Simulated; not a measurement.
# I2Ba2H2, r2SCAN: a self-consistent calculation at fixed positions

Program: an electronic-structure code (development build), plane waves with its own PAW datasets. The cell is strained, with displaced atoms. It was generated, and needn't be a real material.

## Input

Lengths are in Å, energies in eV and positions fractional. Keys for the starting density, mixing and convergence are left out.

```yaml
crystal:
  lattice:
    - [4.781532, 0.019887, 0.028078]
    - [0.019887, 4.657684, -0.056558]
    - [0.046154, -0.092968, 7.903475]
  atoms:
    - { symbol: I, position: [0.280806, 0.24397, 0.670617] }
    - { symbol: I, position: [0.774004, 0.733852, 0.342972] }
    - { symbol: Ba, position: [0.269992, 0.260501, 0.140207] }
    - { symbol: Ba, position: [0.713068, 0.709852, 0.791187] }
    - { symbol: H, position: [0.796294, 0.248274, 0.964104] }
    - { symbol: H, position: [0.250444, 0.720988, 0.005691] }
kpoints:
  mp_grid: { grid: [4, 4, 3], shift: [0.5, 0.0, 0.0] }
magnetization:
  spin_polarized: false
scf:
  occupations: { method: fermi_dirac, width: 0.0414 }
  lower_state_search: "off"
hamiltonian:
  pseudopotentials: { kind: paw }
  xc: r2scan
basis:
  ecutwfc: 500
```

## Result

- Free energy: -27025.0524 eV per cell, -4504.1754 eV per atom (its zero depends on the PAW datasets)
- Energy extrapolated to zero smearing: -27025.0524 eV per cell
- Valence electrons: 56
- k-points at the start of the run: 24
- Spin: not polarised

Electrons near each atom are the smooth valence density's integral over a sphere (radii in Å: I 1.40, Ba 1.40, H 0.66). The spheres may overlap, only waves up to 11 Å⁻¹ are summed, and the values aren't ionic charges.

| Atom | Electrons |
|---|---|
| I 1 | 15.20 |
| I 2 | 15.15 |
| Ba 3 | 7.32 |
| Ba 4 | 7.35 |
| H 5 | 0.64 |
| H 6 | 0.65 |

Long-wave Fourier components of the smooth valence density, as its integral over the cell times exp(-iG·r), in electrons:

| h k l | d, Å | Re | Im |
|---|---|---|---|
| 0 0 1 | 7.901 | -6.72 | 2.48 |
| 1 0 0 | 4.781 | -2.48 | -0.03 |
| 0 1 0 | 4.657 | -2.94 | -0.23 |
| 1 0 1 | 4.112 | 11.7 | -7.44 |
| 1 0 -1 | 4.069 | -12.4 | 1.28 |
| 0 1 -1 | 4.054 | -13.1 | -3.42 |
| 0 1 1 | 3.970 | 12.5 | -2.38 |
| 0 0 2 | 3.951 | -15.1 | -1.11 |
| 1 1 0 | 3.350 | -27.9 | 1.06 |
| 1 -1 0 | 3.322 | 27.7 | -5.19 |
| 1 1 -1 | 3.095 | 8.03 | -0.55 |
| 1 -1 1 | 3.090 | -9.03 | 3.89 |
| 1 1 1 | 3.075 | 10.4 | -1.70 |
| 1 0 2 | 3.063 | -22.0 | 2.30 |

This state isn't known to be the ground state.
